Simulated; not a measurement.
# La2Os2O6, r2SCAN: a self-consistent calculation at fixed positions

Program: an electronic-structure code (development build), plane waves with its own PAW datasets. The cell is a known structure type with other elements put in, then strained and with its atoms displaced. It was generated, and needn't be a real material.

## Input

Lengths are in Å, energies in eV and positions fractional. Keys for the starting density, mixing and convergence are left out.

```yaml
crystal:
  lattice:
    - [2.836315, 1.691707, 4.715257]
    - [-2.895548, 1.677492, 4.756872]
    - [-0.041927, -3.22791, 4.685729]
  atoms:
    - { symbol: La, position: [0.224228, 0.296796, 0.262557] }
    - { symbol: La, position: [0.721841, 0.726763, 0.796426] }
    - { symbol: Os, position: [0.974566, 0.023551, 0.033043] }
    - { symbol: Os, position: [0.492659, 0.535003, 0.504415] }
    - { symbol: O, position: [0.26946, 0.232591, 0.780154] }
    - { symbol: O, position: [0.773932, 0.323679, 0.168926] }
    - { symbol: O, position: [0.194569, 0.780909, 0.273713] }
    - { symbol: O, position: [0.663781, 0.827421, 0.257876] }
    - { symbol: O, position: [0.293438, 0.690082, 0.769553] }
    - { symbol: O, position: [0.817405, 0.213282, 0.705786] }
kpoints:
  mp_grid: { grid: [4, 4, 4], shift: [0.5, 0.0, 0.5] }
magnetization:
  spin_polarized: false
scf:
  occupations: { method: fermi_dirac }
  lower_state_search: "off"
hamiltonian:
  pseudopotentials: { kind: paw }
  xc: r2scan
basis:
  ecutwfc: 500
```

## Result

- Free energy: -38738.3015 eV per cell, -3873.8302 eV per atom (its zero depends on the PAW datasets)
- Energy extrapolated to zero smearing: -38738.1789 eV per cell
- Valence electrons: 90
- k-points at the start of the run: 32
- Spin: not polarised

Electrons near each atom are the smooth valence density's integral over a sphere (radii in Å: La 1.40, Os 1.40, O 0.95). The spheres may overlap, only waves up to 11 Å⁻¹ are summed, and the values aren't ionic charges.

| Atom | Electrons |
|---|---|
| La 1 | 8.11 |
| La 2 | 8.19 |
| Os 3 | 15.61 |
| Os 4 | 15.64 |
| O 5 | 5.70 |
| O 6 | 5.86 |
| O 7 | 5.81 |
| O 8 | 5.78 |
| O 9 | 5.90 |
| O 10 | 5.72 |

Long-wave Fourier components of the smooth valence density, as its integral over the cell times exp(-iG·r), in electrons:

| h k l | d, Å | Re | Im |
|---|---|---|---|
| 1 1 1 | 4.718 | -0.35 | 0.01 |
| 0 1 0 | 4.697 | -1.83 | 0.68 |
| 1 0 0 | 4.679 | -0.32 | 0.65 |
| 0 0 1 | 4.611 | 2.90 | -1.98 |
| 1 1 0 | 4.074 | 20.3 | -5.85 |
| 0 1 1 | 4.067 | 19.2 | -7.50 |
| 1 0 1 | 4.008 | 19.8 | 0.27 |
| 1 2 1 | 2.908 | 15.7 | -3.82 |
| 2 1 1 | 2.878 | 16.9 | -4.38 |
| 1 -1 0 | 2.866 | 15.2 | 11.1 |
| 1 0 -1 | 2.850 | 14.7 | 6.07 |
| 1 1 2 | 2.844 | 14.9 | -11.2 |
| 0 1 -1 | 2.837 | 13.2 | -0.91 |
| 2 2 1 | 2.474 | -2.18 | 2.23 |

This state isn't known to be the ground state.
